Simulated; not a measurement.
# O6KClP4, PBE: a self-consistent calculation at fixed positions

Program: an electronic-structure code (development build), plane waves with its own PAW datasets. The cell is a known structure type with other elements put in, then strained and with its atoms displaced. It was generated, and needn't be a real material.

## Input

Lengths are in Å, energies in eV and positions fractional. Keys for the starting density, mixing and convergence are left out.

```yaml
crystal:
  lattice:
    - [5.059053, -0.000616, -0.005013]
    - [-2.53006, 4.411365, 0.002399]
    - [-0.008476, -0.00021, 8.58211]
  atoms:
    - { symbol: O, position: [0.477552, 0.991702, 0.315719] }
    - { symbol: O, position: [0.487854, 0.49648, 0.327216] }
    - { symbol: O, position: [0.975946, 0.475514, 0.333158] }
    - { symbol: O, position: [0.999347, 0.463323, 0.681278] }
    - { symbol: O, position: [0.502098, 0.463049, 0.678959] }
    - { symbol: O, position: [0.50572, 0.976726, 0.686709] }
    - { symbol: K, position: [0.023947, 0.984815, 0.503938] }
    - { symbol: Cl, position: [0.027859, 0.020458, 0.997826] }
    - { symbol: P, position: [0.328082, 0.656801, 0.194247] }
    - { symbol: P, position: [0.689826, 0.350264, 0.194587] }
    - { symbol: P, position: [0.358092, 0.700928, 0.805613] }
    - { symbol: P, position: [0.662647, 0.350861, 0.794259] }
kpoints:
  mp_grid: { grid: [4, 4, 2], shift: [0.0, 0.0, 0.5] }
magnetization:
  spin_polarized: false
scf:
  occupations: { method: fermi_dirac }
  lower_state_search: "off"
hamiltonian:
  pseudopotentials: { kind: paw }
  xc: pbe
basis:
  ecutwfc: 420
```

## Result

- Free energy: -9045.4838 eV per cell, -753.7903 eV per atom (its zero depends on the PAW datasets)
- Energy extrapolated to zero smearing: -9045.4838 eV per cell
- Valence electrons: 72
- k-points at the start of the run: 16
- Spin: not polarised

Electrons near each atom are the smooth valence density's integral over a sphere (radii in Å: O 0.95, K 1.40, Cl 1.28, P 1.39). The spheres may overlap, only waves up to 11 Å⁻¹ are summed, and the values aren't ionic charges.

| Atom | Electrons |
|---|---|
| O 1 | 5.65 |
| O 2 | 5.64 |
| O 3 | 5.67 |
| O 4 | 5.66 |
| O 5 | 5.83 |
| O 6 | 5.83 |
| K 7 | 7.83 |
| Cl 8 | 6.13 |
| P 9 | 5.02 |
| P 10 | 5.12 |
| P 11 | 5.47 |
| P 12 | 6.11 |

Long-wave Fourier components of the smooth valence density, as its integral over the cell times exp(-iG·r), in electrons:

| h k l | d, Å | Re | Im |
|---|---|---|---|
| 0 0 1 | 8.582 | -11.2 | 0.74 |
| 0 1 0 | 4.411 | -4.44 | -1.89 |
| 1 -1 0 | 4.389 | -4.40 | -1.34 |
| 1 0 0 | 4.388 | -4.53 | -1.59 |
| 0 0 2 | 4.291 | -16.1 | 0.48 |
| 0 1 -1 | 3.923 | 1.17 | -0.48 |
| 0 1 1 | 3.923 | 2.57 | 0.66 |
| 1 -1 -1 | 3.910 | 1.66 | 0.85 |
| 1 0 -1 | 3.910 | 1.42 | 0.49 |
| 1 -1 1 | 3.905 | 0.57 | 1.35 |
| 1 0 1 | 3.904 | 0.04 | -0.36 |
| 0 1 -2 | 3.076 | 16.3 | 1.52 |
| 0 1 2 | 3.076 | 14.6 | 0.66 |
| 1 -1 -2 | 3.071 | 16.4 | -1.27 |

This state isn't known to be the ground state.
